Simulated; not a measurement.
# OsFeN2, HSE06: a self-consistent calculation at fixed positions

Program: an electronic-structure code (development build), plane waves with its own PAW datasets. The cell is a known structure type with other elements put in, then strained and with its atoms displaced. It was generated, and needn't be a real material.

## Input

Lengths are in Å, energies in eV and positions fractional. Keys for the starting density, mixing and convergence are left out.

```yaml
crystal:
  lattice:
    - [3.505082, -0.035053, -0.026709]
    - [-0.035053, 3.370596, -0.059079]
    - [-0.023254, -0.051437, 3.204147]
  atoms:
    - { symbol: Os, position: [0.509269, 0.509462, 0.498928], spin: 2.0 }
    - { symbol: Fe, position: [0.999496, 0.999034, 0.003389], spin: 4.0 }
    - { symbol: "N", position: [0.509891, 0.000964, 0.998263] }
    - { symbol: "N", position: [0.000883, 0.503514, 0.99985] }
kpoints:
  mp_grid: { grid: [5, 5, 6], shift: [0, 0, 0] }
magnetization:
  spin_polarized: true
scf:
  occupations: { method: gaussian, width: 0.0353 }
hamiltonian:
  pseudopotentials: { kind: paw }
  xc: hse06
basis:
  ecutwfc: 420
```

## Result

- Free energy: -16626.2266 eV per cell, -4156.5567 eV per atom (its zero depends on the PAW datasets)
- Energy extrapolated to zero smearing: -16626.2265 eV per cell
- Valence electrons: 42
- k-points at the start of the run: 76
- Spin: collinear
- Total spin moment of the cell: about 2.1 μB

Electrons near each atom are the smooth valence density's integral over a sphere (radii in Å: Os 1.40, Fe 1.40, N 1.02). The spheres may overlap, only waves up to 11 Å⁻¹ are summed, and the values aren't ionic charges. The spin moments are the program's own, from other spheres that don't overlap.

| Atom | Electrons | Spin moment, μB |
|---|---|---|
| Os 1 | 14.66 | -0.38 |
| Fe 2 | 18.39 | 2.16 |
| N 3 | 5.19 | 0.10 |
| N 4 | 5.30 | 0.09 |

Long-wave Fourier components of the smooth valence density, as its integral over the cell times exp(-iG·r), in electrons:

| h k l | d, Å | Re | Im |
|---|---|---|---|
| 1 0 0 | 3.504 | 1.99 | 0.86 |
| 0 1 0 | 3.369 | 2.06 | 0.74 |
| 0 0 1 | 3.203 | 9.20 | -0.27 |
| 1 -1 0 | 2.454 | 11.5 | 0.10 |
| 1 1 0 | 2.404 | 11.3 | -0.46 |
| 1 0 -1 | 2.382 | 16.5 | -0.03 |
| 0 1 -1 | 2.361 | 16.4 | -0.17 |
| 1 0 1 | 2.346 | 16.3 | -0.40 |
| 0 1 1 | 2.283 | 15.8 | -0.42 |
| 1 -1 1 | 1.961 | -0.74 | -0.18 |
| 1 1 -1 | 1.955 | -0.66 | 1.09 |
| 1 -1 -1 | 1.935 | -0.62 | 0.28 |
| 1 1 1 | 1.891 | -0.41 | 0.58 |
| 2 0 0 | 1.752 | 14.3 | -0.61 |

This state isn't known to be the ground state. A hybrid can settle in a wrong state on a partly filled d or f shell, so these values are doubtful.
